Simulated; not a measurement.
# NbCa3, a composed functional: a self-consistent calculation at fixed positions

Program: an electronic-structure code (development build), plane waves with its own PAW datasets. The cell is a known structure type with other elements put in, at an estimated volume. It was generated, and needn't be a real material.

## Input

Lengths are in Å, energies in eV and positions fractional. Keys for the starting density, mixing and convergence are left out.

```yaml
crystal:
  lattice:
    - [4.58156468, 0.0, 0.0]
    - [0.0, 4.58156468, 0.0]
    - [0.0, 0.0, 4.58156468]
  atoms:
    - { symbol: Nb, position: [0.0, 0.0, 0.0] }
    - { symbol: Ca, position: [0.0, 0.5, 0.5] }
    - { symbol: Ca, position: [0.5, 0.0, 0.5] }
    - { symbol: Ca, position: [0.5, 0.5, 0.0] }
kpoints:
  mp_grid: { grid: [4, 4, 4], shift: [0.5, 0.5, 0.5] }
magnetization:
  spin_polarized: false
scf:
  occupations: { method: gaussian, width: 0.2998 }
  lower_state_search: "off"
hamiltonian:
  pseudopotentials: { kind: paw }
  xc:
    exchange: { pbe: { weight: 1.0, kappa: 1.212, mu: 0.1053 } }
    correlation: pbe
basis:
  ecutwfc: 420
```

## Result

- Free energy: -9830.0749 eV per cell, -2457.5187 eV per atom (its zero depends on the PAW datasets)
- Energy extrapolated to zero smearing: -9829.8996 eV per cell
- Valence electrons: 43
- k-points at the start of the run: 4
- Spin: not polarised

Electrons near each atom are the smooth valence density's integral over a sphere (radii in Å: Nb 1.40, Ca 1.40). The spheres may overlap, only waves up to 11 Å⁻¹ are summed, and the values aren't ionic charges.

| Atom | Electrons |
|---|---|
| Nb 1 | 11.22 |
| Ca 2 | 8.67 |
| Ca 3 | 8.67 |
| Ca 4 | 8.67 |

Long-wave Fourier components of the smooth valence density, as its integral over the cell times exp(-iG·r), in electrons:

| h k l | d, Å | Re | Im |
|---|---|---|---|
| 0 0 1 | 4.582 | 2.20 | 0.00 |
| 0 1 0 | 4.582 | 2.20 | 0.00 |
| 1 0 0 | 4.582 | 2.20 | 0.00 |
| 0 1 1 | 3.240 | 1.31 | 0.00 |
| 0 1 -1 | 3.240 | 1.31 | 0.00 |
| 1 0 1 | 3.240 | 1.31 | 0.00 |
| 1 0 -1 | 3.240 | 1.31 | 0.00 |
| 1 1 0 | 3.240 | 1.31 | 0.00 |
| 1 -1 0 | 3.240 | 1.31 | 0.00 |
| 1 1 1 | 2.645 | 20.7 | 0.00 |
| 1 1 -1 | 2.645 | 20.7 | 0.00 |
| 1 -1 1 | 2.645 | 20.7 | 0.00 |
| 1 -1 -1 | 2.645 | 20.7 | 0.00 |
| 0 0 2 | 2.291 | 17.7 | 0.00 |

This state isn't known to be the ground state.
